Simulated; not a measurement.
# Ta2S4Sn2, r2SCAN: a self-consistent calculation at fixed positions

Program: an electronic-structure code (development build), plane waves with its own PAW datasets. The cell is a slab in vacuum. It was generated, and needn't be a real material.

## Input

Lengths are in Å, energies in eV and positions fractional. Keys for the starting density, mixing and convergence are left out.

```yaml
crystal:
  lattice:
    - [18.024993, 0.0, 0.0]
    - [-0.021009, 3.237469, 0.0]
    - [0.0, 0.0, 19.09849244]
  atoms:
    - { symbol: Ta, position: [0.246855, 0.780569, 0.55493869] }
    - { symbol: Ta, position: [0.748347, 0.735429, 0.44506131] }
    - { symbol: S, position: [0.16982, 0.321336, 0.50115837] }
    - { symbol: S, position: [0.660923, 0.295902, 0.50355461] }
    - { symbol: S, position: [0.34404, 0.300542, 0.49835586] }
    - { symbol: S, position: [0.846097, 0.26891, 0.49772222] }
    - { symbol: Sn, position: [0.002834, 0.263157, 0.50719112] }
    - { symbol: Sn, position: [0.50423, 0.240415, 0.5045985] }
kpoints:
  mp_grid: { grid: [1, 6, 1], shift: [0.0, 0.0, 0.0] }
magnetization:
  spin_polarized: false
scf:
  occupations: { method: fermi_dirac }
  lower_state_search: "off"
hamiltonian:
  pseudopotentials: { kind: paw }
  xc: r2scan
efield:
  axis: 3
  dipole_correction: true
basis:
  ecutwfc: 500
```

## Result

- Free energy: -35586.6816 eV per cell, -4448.3352 eV per atom (its zero depends on the PAW datasets)
- Energy extrapolated to zero smearing: -35586.5378 eV per cell
- Valence electrons: 78
- k-points at the start of the run: 4
- Spin: not polarised

Electrons near each atom are the smooth valence density's integral over a sphere (radii in Å: Ta 1.40, S 1.32, Sn 1.40). The spheres may overlap, only waves up to 11 Å⁻¹ are summed, and the values aren't ionic charges.

| Atom | Electrons |
|---|---|
| Ta 1 | 11.06 |
| Ta 2 | 10.90 |
| S 3 | 5.47 |
| S 4 | 5.33 |
| S 5 | 5.24 |
| S 6 | 5.26 |
| Sn 7 | 11.97 |
| Sn 8 | 11.97 |

Long-wave Fourier components of the smooth valence density, as its integral over the cell times exp(-iG·r), in electrons:

| h k l | d, Å | Re | Im |
|---|---|---|---|
| 0 0 1 | 19.099 | -75.0 | 1.04 |
| 1 0 0 | 18.025 | -0.10 | -0.09 |
| 1 0 1 | 13.108 | 8.38 | 0.38 |
| 1 0 -1 | 13.108 | -8.15 | -0.20 |
| 0 0 2 | 9.549 | 66.7 | -1.98 |
| 2 0 0 | 9.012 | -7.26 | -1.17 |
| 1 0 2 | 8.438 | -14.8 | -0.62 |
| 1 0 -2 | 8.438 | 14.5 | 0.44 |
| 2 0 1 | 8.150 | 6.06 | 2.02 |
| 2 0 -1 | 8.150 | 5.29 | 0.19 |
| 2 0 2 | 6.554 | -2.13 | -2.69 |
| 2 0 -2 | 6.554 | -0.70 | 0.80 |
| 0 0 3 | 6.366 | -55.1 | 2.75 |
| 3 0 0 | 6.008 | -0.21 | 1.29 |

This state isn't known to be the ground state.
